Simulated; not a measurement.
# ScS2K, r2SCAN: a self-consistent calculation at fixed positions

Program: an electronic-structure code (development build), plane waves with its own PAW datasets. The cell is a known structure type with other elements put in, then strained and with its atoms displaced. It was generated, and needn't be a real material.

## Input

Lengths are in Å, energies in eV and positions fractional. Keys for the starting density, mixing and convergence are left out.

```yaml
crystal:
  lattice:
    - [2.01451, 3.484878, 0.003331]
    - [-2.016725, 3.486157, -0.01506]
    - [0.033707, -2.335818, 7.240059]
  atoms:
    - { symbol: Sc, position: [0.50526, 0.468071, 0.48139] }
    - { symbol: S, position: [0.275091, 0.259293, 0.688477] }
    - { symbol: S, position: [0.855488, 0.735352, 0.302374] }
    - { symbol: K, position: [0.967347, 0.958788, 0.939885] }
kpoints:
  mp_grid: { grid: [5, 5, 3], shift: [0.5, 0.5, 0.5] }
magnetization:
  spin_polarized: false
scf:
  occupations: { method: fermi_dirac }
  lower_state_search: "off"
hamiltonian:
  pseudopotentials: { kind: paw }
  xc: r2scan
basis:
  ecutwfc: 500
```

## Result

- Free energy: -5502.2030 eV per cell, -1375.5507 eV per atom (its zero depends on the PAW datasets)
- Energy extrapolated to zero smearing: -5502.2030 eV per cell
- Valence electrons: 32
- k-points at the start of the run: 38
- Spin: not polarised

Electrons near each atom are the smooth valence density's integral over a sphere (radii in Å: Sc 1.40, S 1.32, K 1.40). The spheres may overlap, only waves up to 11 Å⁻¹ are summed, and the values aren't ionic charges.

| Atom | Electrons |
|---|---|
| Sc 1 | 9.37 |
| S 2 | 5.40 |
| S 3 | 5.37 |
| K 4 | 7.89 |

Long-wave Fourier components of the smooth valence density, as its integral over the cell times exp(-iG·r), in electrons:

| h k l | d, Å | Re | Im |
|---|---|---|---|
| 0 0 1 | 7.236 | -6.01 | 1.68 |
| 0 0 2 | 3.618 | 5.84 | 5.35 |
| 1 0 0 | 3.448 | 0.22 | 0.67 |
| 1 1 -1 | 3.443 | -0.10 | -0.36 |
| 0 1 0 | 3.441 | -1.79 | 0.04 |
| 0 1 -1 | 3.332 | 6.41 | -0.01 |
| 1 0 -1 | 3.315 | 6.37 | 0.78 |
| 1 1 0 | 3.315 | 5.81 | 6.05 |
| 1 0 1 | 2.943 | 14.2 | 1.63 |
| 1 1 -2 | 2.937 | 14.8 | -3.76 |
| 0 1 1 | 2.923 | 14.7 | 5.03 |
| 0 1 -2 | 2.733 | 1.50 | -2.12 |
| 1 1 1 | 2.713 | -0.35 | 0.92 |
| 1 0 -2 | 2.711 | 0.14 | -1.78 |

This state isn't known to be the ground state.
